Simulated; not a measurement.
# MnGa6Gd2, PBE: a self-consistent calculation at fixed positions

Program: an electronic-structure code (development build), plane waves with its own PAW datasets. The cell matches entry 1522449 of the Crystallography Open Database, at 1.042 times its volume per atom.

## Input

Lengths are in Å, energies in eV and positions fractional. Keys for the starting density, mixing and convergence are left out.

```yaml
crystal:
  lattice:
    - [0.0, 4.438361, 4.438361]
    - [4.438361, 0.0, 4.438361]
    - [4.438361, 4.438361, 0.0]
  atoms:
    - { symbol: Mn, position: [0.5, 0.5, 0.5] }
    - { symbol: Ga, position: [0.7812, 0.2188, 0.2188] }
    - { symbol: Ga, position: [0.2188, 0.7812, 0.2188] }
    - { symbol: Ga, position: [0.2188, 0.7812, 0.7812] }
    - { symbol: Ga, position: [0.7812, 0.2188, 0.7812] }
    - { symbol: Ga, position: [0.2188, 0.2188, 0.7812] }
    - { symbol: Ga, position: [0.7812, 0.7812, 0.2188] }
    - { symbol: Gd, position: [0.25, 0.25, 0.25] }
    - { symbol: Gd, position: [0.75, 0.75, 0.75] }
kpoints:
  mp_grid: { grid: [4, 4, 4], shift: [0.0, 0.0, 0.0] }
magnetization:
  spin_polarized: false
scf:
  occupations: { method: fermi_dirac }
  lower_state_search: "off"
hamiltonian:
  pseudopotentials: { kind: paw }
  xc: pbe
basis:
  ecutwfc: 420
```

## Result

- Free energy: -45251.7257 eV per cell, -5027.9695 eV per atom (its zero depends on the PAW datasets)
- Energy extrapolated to zero smearing: -45250.8360 eV per cell
- Valence electrons: 129
- k-points at the start of the run: 8
- Spin: not polarised

Electrons near each atom are the smooth valence density's integral over a sphere (radii in Å: Mn 1.40, Ga 1.40, Gd 1.40). The spheres may overlap, only waves up to 11 Å⁻¹ are summed, and the values aren't ionic charges.

| Atom | Electrons |
|---|---|
| Mn 1 | 14.59 |
| Ga 2 | 12.03 |
| Ga 3 | 12.03 |
| Ga 4 | 12.03 |
| Ga 5 | 12.03 |
| Ga 6 | 12.03 |
| Ga 7 | 12.03 |
| Gd 8 | 15.88 |
| Gd 9 | 15.88 |

Long-wave Fourier components of the smooth valence density, as its integral over the cell times exp(-iG·r), in electrons:

| h k l | d, Å | Re | Im |
|---|---|---|---|
| 0 1 1 | 4.438 | 8.52 | 0.00 |
| 1 0 1 | 4.438 | 8.52 | 0.00 |
| 1 1 0 | 4.438 | 8.52 | 0.00 |
| 1 2 1 | 3.138 | 16.7 | 0.00 |
| 2 1 1 | 3.138 | 16.7 | 0.00 |
| 0 1 -1 | 3.138 | 16.7 | 0.00 |
| 1 0 -1 | 3.138 | 16.7 | 0.00 |
| 1 1 2 | 3.138 | 16.7 | 0.00 |
| 1 -1 0 | 3.138 | 16.7 | 0.00 |
| 0 1 2 | 2.676 | -12.4 | 0.00 |
| 0 2 1 | 2.676 | -12.4 | 0.00 |
| 1 0 2 | 2.676 | -12.4 | 0.00 |
| 1 1 -1 | 2.676 | -12.4 | 0.00 |
| 1 2 0 | 2.676 | -12.4 | 0.00 |

This state isn't known to be the ground state.
